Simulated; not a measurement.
# Pd3LuB, a composed functional: a self-consistent calculation at fixed positions

Program: an electronic-structure code (development build), plane waves with its own PAW datasets. The cell is strained, with displaced atoms. It was generated, and needn't be a real material.

## Input

Lengths are in Å, energies in eV and positions fractional. Keys for the starting density, mixing and convergence are left out.

```yaml
crystal:
  lattice:
    - [4.097753, 0.103952, -0.113042]
    - [0.103952, 4.076409, 0.005494]
    - [-0.113042, 0.005494, 4.083879]
  atoms:
    - { symbol: Pd, position: [0.007925, 0.495905, 0.482338] }
    - { symbol: Pd, position: [0.511716, 0.000671, 0.495738] }
    - { symbol: Pd, position: [0.497268, 0.470612, 0.045178] }
    - { symbol: Lu, position: [0.992891, 0.997944, 0.963611] }
    - { symbol: B, position: [0.491537, 0.496703, 0.479373] }
kpoints:
  mp_grid: { grid: [3, 3, 3], shift: [0, 0, 0] }
magnetization:
  spin_polarized: false
scf:
  occupations: { method: fermi_dirac }
hamiltonian:
  pseudopotentials: { kind: paw }
  xc:
    exchange: pbe
    correlation: pbe
    exx: [{ coeff: 0.2, omega: 0.76 }, { coeff: 0.039 }]
basis:
  ecutwfc: 420
```

## Result

The hybrid ran on the mesh above. Its free energy and density were then corrected to a 5×5×5 mesh, by adding the change that a PBE run showed between the two meshes.

- Free energy: -35813.7921 eV per cell, -7162.7584 eV per atom (its zero depends on the PAW datasets)
- Valence electrons: 82
- k-points at the start of the run: 14
- Spin: not polarised

Electrons near each atom are the smooth valence density's integral over a sphere (radii in Å: Pd 1.40, Lu 1.40, B 1.15). The spheres may overlap, only waves up to 11 Å⁻¹ are summed, and the values aren't ionic charges.

| Atom | Electrons |
|---|---|
| Pd 1 | 17.83 |
| Pd 2 | 17.85 |
| Pd 3 | 17.96 |
| Lu 4 | 23.00 |
| B 5 | 3.91 |

Long-wave Fourier components of the smooth valence density, as its integral over the cell times exp(-iG·r), in electrons:

| h k l | d, Å | Re | Im |
|---|---|---|---|
| 1 0 0 | 4.089 | 3.87 | 0.88 |
| 0 0 1 | 4.079 | 2.87 | -1.64 |
| 0 1 0 | 4.072 | 4.11 | -2.80 |
| 1 0 -1 | 2.971 | 7.15 | -6.00 |
| 1 1 0 | 2.962 | 6.58 | 4.60 |
| 0 1 1 | 2.889 | 6.17 | 6.65 |
| 0 1 -1 | 2.875 | 7.51 | -9.49 |
| 1 -1 0 | 2.815 | 6.55 | 0.35 |
| 1 0 1 | 2.811 | 6.42 | 6.44 |
| 1 1 -1 | 2.440 | 41.2 | -0.28 |
| 1 -1 -1 | 2.363 | 40.9 | -4.25 |
| 1 1 1 | 2.356 | 40.6 | 3.43 |
| 1 -1 1 | 2.273 | 38.4 | -0.47 |
| 2 0 0 | 2.045 | 36.1 | -0.41 |

This state isn't known to be the ground state.
